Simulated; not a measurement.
# Cl8Cu2Rb4, PBE: a self-consistent calculation at fixed positions

Program: an electronic-structure code (development build), plane waves with its own PAW datasets. The cell is strained, with displaced atoms. It was generated, and needn't be a real material.

## Input

Lengths are in Å, energies in eV and positions fractional. Keys for the starting density, mixing and convergence are left out.

```yaml
crystal:
  lattice:
    - [-0.105377, 7.220915, 0.006666]
    - [7.783294, -3.72418, 0.064723]
    - [-0.062974, -0.006657, -6.893557]
  atoms:
    - { symbol: Cl, position: [0.150868, 0.303134, 0.998547] }
    - { symbol: Cl, position: [0.346111, 0.694223, 0.491363] }
    - { symbol: Cl, position: [0.850809, 0.700278, 0.002696] }
    - { symbol: Cl, position: [0.646549, 0.300924, 0.498897] }
    - { symbol: Cl, position: [0.225573, 0.994297, 0.782181] }
    - { symbol: Cl, position: [0.27936, 0.005092, 0.271775] }
    - { symbol: Cl, position: [0.767221, 0.005137, 0.236933] }
    - { symbol: Cl, position: [0.749148, 0.006819, 0.734725] }
    - { symbol: Cu, position: [0.993287, 0.99145, 0.997464] }
    - { symbol: Cu, position: [0.500568, 0.993205, 0.493599] }
    - { symbol: Rb, position: [0.356496, 0.702885, 0.998908] }
    - { symbol: Rb, position: [0.143125, 0.273625, 0.504574] }
    - { symbol: Rb, position: [0.651055, 0.289175, 0.002579] }
    - { symbol: Rb, position: [0.861823, 0.717236, 0.50067] }
kpoints:
  mp_grid: { grid: [3, 3, 3], shift: [0.5, 0.5, 0.5] }
magnetization:
  spin_polarized: false
scf:
  occupations: { method: fermi_dirac }
  lower_state_search: "off"
hamiltonian:
  pseudopotentials: { kind: paw }
  xc: pbe
basis:
  ecutwfc: 420
```

## Result

- Free energy: -34974.3477 eV per cell, -2498.1677 eV per atom (its zero depends on the PAW datasets)
- Energy extrapolated to zero smearing: -34974.2327 eV per cell
- Valence electrons: 130
- k-points at the start of the run: 14
- Spin: not polarised

Electrons near each atom are the smooth valence density's integral over a sphere (radii in Å: Cl 1.28, Cu 1.40, Rb 1.40). The spheres may overlap, only waves up to 11 Å⁻¹ are summed, and the values aren't ionic charges.

| Atom | Electrons |
|---|---|
| Cl 1 | 6.22 |
| Cl 2 | 6.23 |
| Cl 3 | 6.24 |
| Cl 4 | 6.21 |
| Cl 5 | 6.25 |
| Cl 6 | 6.25 |
| Cl 7 | 6.24 |
| Cl 8 | 6.24 |
| Cu 9 | 18.54 |
| Cu 10 | 18.46 |
| Rb 11 | 7.46 |
| Rb 12 | 7.46 |
| Rb 13 | 7.47 |
| Rb 14 | 7.45 |

Long-wave Fourier components of the smooth valence density, as its integral over the cell times exp(-iG·r), in electrons:

| h k l | d, Å | Re | Im |
|---|---|---|---|
| 0 1 0 | 7.727 | 46.5 | 1.05 |
| 0 0 1 | 6.893 | 0.32 | -0.77 |
| 1 -1 0 | 6.615 | 0.68 | 0.71 |
| 1 0 0 | 6.468 | 0.92 | 0.79 |
| 0 1 -1 | 5.190 | -0.91 | 0.71 |
| 0 1 1 | 5.098 | -0.68 | -0.03 |
| 1 -1 1 | 4.786 | 30.2 | 1.51 |
| 1 -1 -1 | 4.759 | 30.5 | -2.61 |
| 1 0 -1 | 4.739 | 30.8 | -1.83 |
| 1 0 1 | 4.694 | 30.9 | 3.06 |
| 1 -2 0 | 4.253 | 0.41 | 0.12 |
| 1 1 0 | 4.136 | 1.38 | 1.47 |
| 0 2 0 | 3.864 | 15.6 | 1.33 |
| 1 -2 1 | 3.641 | 32.3 | -3.43 |

This state isn't known to be the ground state.
